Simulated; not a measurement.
# Hg3Hf, PBE: a self-consistent calculation at fixed positions

Program: an electronic-structure code (development build), plane waves with its own PAW datasets. The cell is a known structure type with other elements put in, then strained and with its atoms displaced. It was generated, and needn't be a real material.

## Input

Lengths are in Å, energies in eV and positions fractional. Keys for the starting density, mixing and convergence are left out.

```yaml
crystal:
  lattice:
    - [4.314951, 0.005645, -0.015753]
    - [0.005645, 4.411753, -0.021287]
    - [-0.015753, -0.021287, 4.414967]
  atoms:
    - { symbol: Hg, position: [0.004836, 0.498457, 0.47004] }
    - { symbol: Hg, position: [0.548375, 0.057265, 0.390149] }
    - { symbol: Hg, position: [0.532164, 0.465445, 0.015623] }
    - { symbol: Hf, position: [0.066477, 0.027948, 0.042317] }
kpoints:
  mp_grid: { grid: [4, 4, 4], shift: [0.5, 0.0, 0.5] }
magnetization:
  spin_polarized: false
scf:
  occupations: { method: fermi_dirac, width: 0.0478 }
  lower_state_search: "off"
hamiltonian:
  pseudopotentials: { kind: paw }
  xc: pbe
basis:
  ecutwfc: 420
```

## Result

- Free energy: -57159.3987 eV per cell, -14289.8497 eV per atom (its zero depends on the PAW datasets)
- Energy extrapolated to zero smearing: -57159.3869 eV per cell
- Valence electrons: 86
- k-points at the start of the run: 32
- Spin: not polarised

Electrons near each atom are the smooth valence density's integral over a sphere (radii in Å: Hg 1.40, Hf 1.40). The spheres may overlap, only waves up to 11 Å⁻¹ are summed, and the values aren't ionic charges.

| Atom | Electrons |
|---|---|
| Hg 1 | 18.74 |
| Hg 2 | 18.96 |
| Hg 3 | 18.86 |
| Hf 4 | 23.98 |

Long-wave Fourier components of the smooth valence density, as its integral over the cell times exp(-iG·r), in electrons:

| h k l | d, Å | Re | Im |
|---|---|---|---|
| 0 0 1 | 4.415 | 8.31 | -20.2 |
| 0 1 0 | 4.412 | 4.25 | -12.8 |
| 1 0 0 | 4.315 | 4.46 | -1.15 |
| 0 1 -1 | 3.136 | 11.7 | 6.54 |
| 0 1 1 | 3.106 | 3.65 | -10.9 |
| 1 0 -1 | 3.097 | -0.82 | -9.22 |
| 1 1 0 | 3.089 | 4.52 | -1.56 |
| 1 -1 0 | 3.081 | 3.26 | -9.59 |
| 1 0 1 | 3.075 | 0.58 | -4.61 |
| 1 1 -1 | 2.545 | 37.8 | -16.3 |
| 1 -1 1 | 2.528 | 40.7 | -3.91 |
| 1 -1 -1 | 2.525 | 44.0 | -11.6 |
| 1 1 1 | 2.517 | 41.2 | -10.3 |
| 0 0 2 | 2.207 | 30.3 | 3.43 |

This state isn't known to be the ground state.
